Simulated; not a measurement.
# Gd2O6H6, r2SCAN: a self-consistent calculation at fixed positions

Program: an electronic-structure code (development build), plane waves with its own PAW datasets. The cell matches entry 7117021 of the Crystallography Open Database, at 0.973 times its volume per atom.

## Input

Lengths are in Å, energies in eV and positions fractional. Keys for the starting density, mixing and convergence are left out.

```yaml
crystal:
  lattice:
    - [6.24158601, 0.0, 0.0]
    - [-3.120793, 5.40536825, 0.0]
    - [0.0, 0.0, 3.57266469]
  atoms:
    - { symbol: Gd, position: [0.6667, 0.3333, 0.25] }
    - { symbol: Gd, position: [0.3334, 0.6667, 0.75] }
    - { symbol: O, position: [0.6033, 0.687, 0.25] }
    - { symbol: O, position: [0.9163, 0.6033, 0.75] }
    - { symbol: O, position: [0.313, 0.9163, 0.25] }
    - { symbol: O, position: [0.3967, 0.313, 0.75] }
    - { symbol: O, position: [0.0837, 0.3967, 0.25] }
    - { symbol: O, position: [0.687, 0.0837, 0.75] }
    - { symbol: H, position: [0.7381, 0.8216, 0.25] }
    - { symbol: H, position: [0.9165, 0.7381, 0.75] }
    - { symbol: H, position: [0.1784, 0.9165, 0.25] }
    - { symbol: H, position: [0.2619, 0.1784, 0.75] }
    - { symbol: H, position: [0.0835, 0.2619, 0.25] }
    - { symbol: H, position: [0.8216, 0.0835, 0.75] }
kpoints:
  mp_grid: { grid: [4, 4, 5], shift: [0.0, 0.0, 0.0] }
magnetization:
  spin_polarized: false
scf:
  occupations: { method: fermi_dirac }
  lower_state_search: standard
hamiltonian:
  pseudopotentials: { kind: paw }
  xc: r2scan
basis:
  ecutwfc: 500
```

## Result

- Free energy: -22191.9560 eV per cell, -1585.1397 eV per atom (its zero depends on the PAW datasets)
- Energy extrapolated to zero smearing: -22191.8020 eV per cell
- Valence electrons: 78
- k-points at the start of the run: 42 (the crystal's symmetry wasn't imposed)
- Spin: not polarised

Electrons near each atom are the smooth valence density's integral over a sphere (radii in Å: Gd 1.40, O 0.95, H 0.66). The spheres may overlap, only waves up to 11 Å⁻¹ are summed, and the values aren't ionic charges.

| Atom | Electrons |
|---|---|
| Gd 1 | 15.73 |
| Gd 2 | 15.73 |
| O 3 | 6.03 |
| O 4 | 6.03 |
| O 5 | 6.03 |
| O 6 | 6.03 |
| O 7 | 6.03 |
| O 8 | 6.03 |
| H 9 | 1.47 |
| H 10 | 1.47 |
| H 11 | 1.47 |
| H 12 | 1.47 |
| H 13 | 1.47 |
| H 14 | 1.47 |

Long-wave Fourier components of the smooth valence density, as its integral over the cell times exp(-iG·r), in electrons:

| h k l | d, Å | Re | Im |
|---|---|---|---|
| 1 0 0 | 5.405 | -16.5 | 0.00 |
| 1 -1 0 | 5.405 | -16.5 | 0.00 |
| 0 1 0 | 5.405 | -16.5 | 0.00 |
| 2 -1 0 | 3.121 | 10.2 | -0.01 |
| 1 1 0 | 3.121 | 10.2 | -0.01 |
| 1 -2 0 | 3.121 | 10.2 | -0.01 |
| 1 0 1 | 2.981 | 10.1 | 0.03 |
| 1 0 -1 | 2.981 | -10.1 | 0.04 |
| 1 -1 1 | 2.981 | -10.1 | -0.03 |
| 1 -1 -1 | 2.981 | 10.1 | -0.04 |
| 0 1 1 | 2.981 | -10.1 | -0.03 |
| 0 1 -1 | 2.981 | 10.1 | -0.03 |
| 2 0 0 | 2.703 | -10.2 | 0.01 |
| 2 -2 0 | 2.703 | -10.2 | 0.01 |

This state isn't known to be the ground state.
